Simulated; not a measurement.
# Ca2O6Sn2, BLYP: a self-consistent calculation at fixed positions

Program: an electronic-structure code (development build), plane waves with its own PAW datasets. The cell matches entry 1541644 of the Crystallography Open Database, at 1.022 times its volume per atom.

## Input

Lengths are in Å, energies in eV and positions fractional. Keys for the starting density, mixing and convergence are left out.

```yaml
crystal:
  lattice:
    - [0.0, 3.97389277, 3.97389277]
    - [3.97389277, 0.0, 3.97389277]
    - [3.97389277, 3.97389277, 0.0]
  atoms:
    - { symbol: Ca, position: [0.0, 0.0, 0.0] }
    - { symbol: O, position: [0.0, 0.0, 0.5] }
    - { symbol: O, position: [0.5, 0.5, 0.0] }
    - { symbol: O, position: [0.5, 0.0, 0.0] }
    - { symbol: O, position: [0.0, 0.5, 0.5] }
    - { symbol: O, position: [0.5, 0.0, 0.5] }
    - { symbol: O, position: [0.0, 0.5, 0.0] }
    - { symbol: Ca, position: [0.5, 0.5, 0.5] }
    - { symbol: Sn, position: [0.25, 0.25, 0.25] }
    - { symbol: Sn, position: [0.75, 0.75, 0.75] }
kpoints:
  mp_grid: { grid: [4, 4, 4], shift: [0.0, 0.0, 0.0] }
magnetization:
  spin_polarized: false
scf:
  occupations: { method: tetrahedron }
  lower_state_search: "off"
hamiltonian:
  pseudopotentials: { kind: paw }
  xc: blyp
basis:
  ecutwfc: 420
```

## Result

- Free energy: -19147.8420 eV per cell, -1914.7842 eV per atom (its zero depends on the PAW datasets)
- Valence electrons: 84
- k-points at the start of the run: 8
- Spin: not polarised

Electrons near each atom are the smooth valence density's integral over a sphere (radii in Å: Ca 1.40, O 0.95, Sn 1.40). The spheres may overlap, only waves up to 11 Å⁻¹ are summed, and the values aren't ionic charges.

| Atom | Electrons |
|---|---|
| Ca 1 | 8.31 |
| O 2 | 5.81 |
| O 3 | 5.81 |
| O 4 | 5.81 |
| O 5 | 5.81 |
| O 6 | 5.81 |
| O 7 | 5.81 |
| Ca 8 | 8.31 |
| Sn 9 | 13.20 |
| Sn 10 | 13.20 |

Long-wave Fourier components of the smooth valence density, as the integral over the cell of the density times exp(-iG·r), in electrons:

| h k l | d, Å | Re | Im |
|---|---|---|---|
| 0 1 1 | 3.974 | -16.4 | 0.00 |
| 1 0 1 | 3.974 | -16.4 | 0.00 |
| 1 1 0 | 3.974 | -16.4 | 0.00 |
| 0 1 -1 | 2.810 | 17.0 | 0.00 |
| 1 0 -1 | 2.810 | 17.0 | 0.00 |
| 1 1 2 | 2.810 | 17.0 | 0.00 |
| 1 2 1 | 2.810 | 17.0 | 0.00 |
| 1 -1 0 | 2.810 | 17.0 | 0.00 |
| 2 1 1 | 2.810 | 17.0 | 0.00 |
| 0 0 2 | 2.294 | 17.9 | 0.00 |
| 0 2 0 | 2.294 | 17.9 | 0.00 |
| 2 0 0 | 2.294 | 17.9 | 0.00 |
| 2 2 2 | 2.294 | 17.9 | 0.00 |
| 0 2 2 | 1.987 | 35.9 | 0.00 |

This state isn't known to be the ground state.
